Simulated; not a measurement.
# La3Sb, PBEsol with spin-orbit coupling: a self-consistent calculation at fixed positions

Program: an electronic-structure code (development build), plane waves with its own PAW datasets. The cell is a known structure type with other elements put in, at an estimated volume. It was generated, and needn't be a real material.

## Input

Lengths are in Å, energies in eV and positions fractional. Keys for the starting density, mixing and convergence are left out.

```yaml
crystal:
  lattice:
    - [5.126187, 0.0, 0.0]
    - [0.0, 5.126187, 0.0]
    - [0.0, 0.0, 5.126187]
  atoms:
    - { symbol: La, position: [0.0, 0.5, 0.5] }
    - { symbol: La, position: [0.5, 0.0, 0.5] }
    - { symbol: La, position: [0.5, 0.5, 0.0] }
    - { symbol: Sb, position: [0.0, 0.0, 0.0] }
kpoints:
  mp_grid: { grid: [4, 4, 4], shift: [0.5, 0.5, 0.5] }
magnetization:
  noncollinear: true
  spin_orbit: true
scf:
  occupations: { method: fermi_dirac }
hamiltonian:
  pseudopotentials: { kind: paw_fr }
  xc: pbesol
basis:
  ecutwfc: 420
```

## Result

- Free energy: -24912.4125 eV per cell, -6228.1031 eV per atom (its zero depends on the PAW datasets)
- Energy extrapolated to zero smearing: -24912.3313 eV per cell
- Valence electrons: 48
- k-points at the start of the run: 4
- Spin: spinor wavefunctions, with every site's spin moment under 0.01 μB

Electrons near each atom are the smooth valence density's integral over a sphere (radii in Å: La 1.40, Sb 1.40). The spheres may overlap, only waves up to 11 Å⁻¹ are summed, and the values aren't ionic charges.

| Atom | Electrons |
|---|---|
| La 1 | 8.27 |
| La 2 | 8.27 |
| La 3 | 8.27 |
| Sb 4 | 13.07 |

Long-wave Fourier components of the smooth valence density, as its integral over the cell times exp(-iG·r), in electrons:

| h k l | d, Å | Re | Im |
|---|---|---|---|
| 0 0 1 | 5.126 | 4.75 | 0.00 |
| 0 1 0 | 5.126 | 4.75 | 0.00 |
| 1 0 0 | 5.126 | 4.75 | 0.00 |
| 0 1 1 | 3.625 | 5.07 | 0.00 |
| 0 1 -1 | 3.625 | 5.07 | 0.00 |
| 1 0 1 | 3.625 | 5.07 | 0.00 |
| 1 0 -1 | 3.625 | 5.07 | 0.00 |
| 1 1 0 | 3.625 | 5.07 | 0.00 |
| 1 -1 0 | 3.625 | 5.07 | 0.00 |
| 1 1 1 | 2.960 | 20.3 | 0.00 |
| 1 1 -1 | 2.960 | 20.3 | 0.00 |
| 1 -1 1 | 2.960 | 20.3 | 0.00 |
| 1 -1 -1 | 2.960 | 20.3 | 0.00 |
| 0 0 2 | 2.563 | 16.4 | 0.00 |

This state isn't known to be the ground state.
